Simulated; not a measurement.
# Mo8, PBE: a self-consistent calculation at fixed positions

Program: an electronic-structure code (development build), plane waves with its own PAW datasets. The cell is strained, with displaced atoms. It was generated, and needn't be a real material.

## Input

Lengths are in Å, energies in eV and positions fractional. Keys for the starting density, mixing and convergence are left out.

```yaml
crystal:
  lattice:
    - [1.577067, 1.571786, 4.726676]
    - [4.728903, -1.579851, 1.579013]
    - [3.142674, 3.141379, -3.146566]
  atoms:
    - { symbol: Mo, position: [0.010263, 0.001484, 0.997075] }
    - { symbol: Mo, position: [0.003381, 0.995648, 0.501898] }
    - { symbol: Mo, position: [0.005878, 0.494089, 0.244307] }
    - { symbol: Mo, position: [0.001533, 0.493765, 0.755214] }
    - { symbol: Mo, position: [0.500611, 0.496684, 0.998954] }
    - { symbol: Mo, position: [0.502981, 0.493057, 0.499349] }
    - { symbol: Mo, position: [0.492557, 0.006211, 0.253564] }
    - { symbol: Mo, position: [0.499264, 0.996228, 0.753747] }
kpoints:
  mp_grid: { grid: [4, 4, 4], shift: [0.0, 0.5, 0.0] }
magnetization:
  spin_polarized: false
scf:
  occupations: { method: fermi_dirac, width: 0.0223 }
  lower_state_search: "off"
hamiltonian:
  pseudopotentials: { kind: paw }
  xc: pbe
basis:
  ecutwfc: 420
```

## Result

- Free energy: -39648.1322 eV per cell, -4956.0165 eV per atom (its zero depends on the PAW datasets)
- Energy extrapolated to zero smearing: -39648.1303 eV per cell
- Valence electrons: 112
- k-points at the start of the run: 32
- Spin: not polarised

Electrons near each atom are the smooth valence density's integral over a sphere (radii in Å: Mo 1.40). The spheres may overlap, only waves up to 11 Å⁻¹ are summed, and the values aren't ionic charges.

| Atom | Electrons |
|---|---|
| Mo 1 | 12.89 |
| Mo 2 | 12.86 |
| Mo 3 | 12.86 |
| Mo 4 | 12.89 |
| Mo 5 | 12.88 |
| Mo 6 | 12.86 |
| Mo 7 | 12.88 |
| Mo 8 | 12.86 |

Long-wave Fourier components of the smooth valence density, as its integral over the cell times exp(-iG·r), in electrons:

| h k l | d, Å | Re | Im |
|---|---|---|---|
| 0 0 1 | 5.133 | 0.79 | 0.37 |
| 1 1 0 | 4.459 | -0.02 | -0.97 |
| 0 1 0 | 4.459 | 0.01 | -1.46 |
| 1 0 0 | 4.453 | -0.02 | -1.71 |
| 0 1 1 | 3.982 | -1.28 | 0.14 |
| 1 0 -1 | 3.982 | 1.32 | -0.85 |
| 1 1 -1 | 3.369 | -1.08 | -1.07 |
| 1 1 1 | 3.364 | -0.18 | -0.48 |
| 0 1 -1 | 2.969 | -0.05 | -0.33 |
| 1 0 1 | 2.966 | -0.02 | -0.24 |
| 1 -1 -1 | 2.686 | 0.06 | 0.07 |
| 1 2 0 | 2.575 | -0.01 | -0.45 |
| 2 1 0 | 2.572 | -0.07 | -0.43 |
| 1 -1 0 | 2.572 | 0.02 | -0.86 |

This state isn't known to be the ground state.
